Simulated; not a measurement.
# HoNi5, r2SCAN: a self-consistent calculation at fixed positions

Program: an electronic-structure code (development build), plane waves with its own PAW datasets. The cell is strained, with displaced atoms. It was generated, and needn't be a real material.

## Input

Lengths are in Å, energies in eV and positions fractional. Keys for the starting density, mixing and convergence are left out.

```yaml
crystal:
  lattice:
    - [2.414073, 4.354763, 0.037687]
    - [-2.400474, 4.346911, -0.011685]
    - [0.040064, 0.012182, 3.938401]
  atoms:
    - { symbol: Ho, position: [0.997843, 0.006394, 0.995584] }
    - { symbol: Ni, position: [0.329896, 0.325894, 0.999559] }
    - { symbol: Ni, position: [0.670761, 0.660891, 0.998071] }
    - { symbol: Ni, position: [0.502834, 0.497532, 0.496861] }
    - { symbol: Ni, position: [0.509278, 0.984417, 0.496186] }
    - { symbol: Ni, position: [0.98754, 0.500126, 0.50271] }
kpoints:
  mp_grid: { grid: [4, 4, 5], shift: [0.0, 0.5, 0.5] }
magnetization:
  spin_polarized: false
scf:
  occupations: { method: gaussian, width: 0.015 }
  lower_state_search: standard
hamiltonian:
  pseudopotentials: { kind: paw }
  xc: r2scan
basis:
  ecutwfc: 500
```

## Result

- Free energy: -40555.2201 eV per cell, -6759.2034 eV per atom (its zero depends on the PAW datasets)
- Energy extrapolated to zero smearing: -40555.2178 eV per cell
- Valence electrons: 111
- k-points at the start of the run: 40
- Spin: not polarised

Electrons near each atom are the smooth valence density's integral over a sphere (radii in Å: Ho 1.40, Ni 1.38). The spheres may overlap, only waves up to 11 Å⁻¹ are summed, and the values aren't ionic charges.

| Atom | Electrons |
|---|---|
| Ho 1 | 18.94 |
| Ni 2 | 17.85 |
| Ni 3 | 17.94 |
| Ni 4 | 17.88 |
| Ni 5 | 17.94 |
| Ni 6 | 17.95 |

Long-wave Fourier components of the smooth valence density, as its integral over the cell times exp(-iG·r), in electrons:

| h k l | d, Å | Re | Im |
|---|---|---|---|
| 1 1 0 | 4.351 | -15.4 | -2.96 |
| 1 0 0 | 4.218 | -14.1 | 2.65 |
| 0 1 0 | 4.207 | -14.6 | -0.02 |
| 0 0 1 | 3.938 | 0.71 | 0.26 |
| 1 1 1 | 2.928 | 12.7 | 0.79 |
| 1 1 -1 | 2.911 | 12.4 | 0.60 |
| 1 0 1 | 2.909 | 13.7 | -0.79 |
| 0 1 -1 | 2.896 | 13.4 | -2.18 |
| 0 1 1 | 2.854 | 13.2 | -2.21 |
| 1 0 -1 | 2.849 | 13.7 | -2.93 |
| 2 1 0 | 2.488 | 24.0 | -1.13 |
| 1 2 0 | 2.481 | 23.8 | 0.30 |
| 1 -1 0 | 2.407 | 23.4 | 0.08 |
| 2 2 0 | 2.175 | 33.6 | 1.21 |

This state isn't known to be the ground state.
